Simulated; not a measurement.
# NaFeRh2O8, PBE: a self-consistent calculation at fixed positions

Program: an electronic-structure code (development build), plane waves with its own PAW datasets. The cell is disordered. It was generated, and needn't be a real material.

## Input

Lengths are in Å, energies in eV and positions fractional. Keys for the starting density, mixing and convergence are left out.

```yaml
crystal:
  lattice:
    - [4.896339, 0.518281, -0.129113]
    - [-0.987453, 4.585856, 0.396089]
    - [-1.279908, -0.49911, 6.057659]
  atoms:
    - { symbol: Na, position: [0.481751, 0.545499, 0.375372] }
    - { symbol: Fe, position: [0.839277, 0.530867, 0.053554] }
    - { symbol: Rh, position: [0.02869, 0.138991, 0.788227] }
    - { symbol: Rh, position: [0.098651, 0.000843, 0.364641] }
    - { symbol: O, position: [0.611972, 0.856375, 0.79421] }
    - { symbol: O, position: [0.451521, 0.448706, 0.768692] }
    - { symbol: O, position: [0.448834, 0.87417, 0.036556] }
    - { symbol: O, position: [0.240775, 0.74694, 0.6965] }
    - { symbol: O, position: [0.582744, 0.043768, 0.513619] }
    - { symbol: O, position: [0.996148, 0.439957, 0.465625] }
    - { symbol: O, position: [0.879515, 0.639405, 0.703713] }
    - { symbol: O, position: [0.655187, 0.144503, 0.219986] }
kpoints:
  mp_grid: { grid: [4, 4, 3], shift: [0.0, 0.5, 0.5] }
magnetization:
  spin_polarized: false
scf:
  occupations: { method: fermi_dirac }
  lower_state_search: "off"
hamiltonian:
  pseudopotentials: { kind: paw }
  xc: pbe
basis:
  ecutwfc: 420
```

## Result

- Free energy: -23281.1764 eV per cell, -1940.0980 eV per atom (its zero depends on the PAW datasets)
- Energy extrapolated to zero smearing: -23280.9043 eV per cell
- Valence electrons: 107
- k-points at the start of the run: 24
- Spin: not polarised

Electrons near each atom are the smooth valence density's integral over a sphere (radii in Å: Na 1.40, Fe 1.40, Rh 1.40, O 0.95). The spheres may overlap, only waves up to 11 Å⁻¹ are summed, and the values aren't ionic charges.

| Atom | Electrons |
|---|---|
| Na 1 | 8.38 |
| Fe 2 | 15.03 |
| Rh 3 | 15.70 |
| Rh 4 | 15.76 |
| O 5 | 5.34 |
| O 6 | 5.34 |
| O 7 | 5.29 |
| O 8 | 5.34 |
| O 9 | 5.35 |
| O 10 | 5.37 |
| O 11 | 5.35 |
| O 12 | 5.32 |

Long-wave Fourier components of the smooth valence density, as its integral over the cell times exp(-iG·r), in electrons:

| h k l | d, Å | Re | Im |
|---|---|---|---|
| 0 0 1 | 6.030 | -4.23 | 6.63 |
| 1 0 0 | 4.759 | 12.3 | 5.80 |
| 0 1 0 | 4.679 | 3.68 | 1.90 |
| 1 0 -1 | 4.254 | -3.61 | 8.40 |
| 0 1 1 | 3.736 | -10.1 | 2.81 |
| 0 1 -1 | 3.658 | -6.12 | 2.26 |
| 1 -1 0 | 3.517 | 3.65 | -3.13 |
| 1 0 1 | 3.370 | 2.48 | 16.8 |
| 1 -1 -1 | 3.326 | 5.65 | -9.44 |
| 1 1 0 | 3.181 | 4.66 | -21.5 |
| 0 0 2 | 3.015 | -8.31 | 10.9 |
| 1 1 -1 | 2.995 | -12.7 | -5.36 |
| 1 0 -2 | 2.871 | -15.0 | 3.85 |
| 1 -1 1 | 2.814 | -17.3 | 0.17 |

This state isn't known to be the ground state.
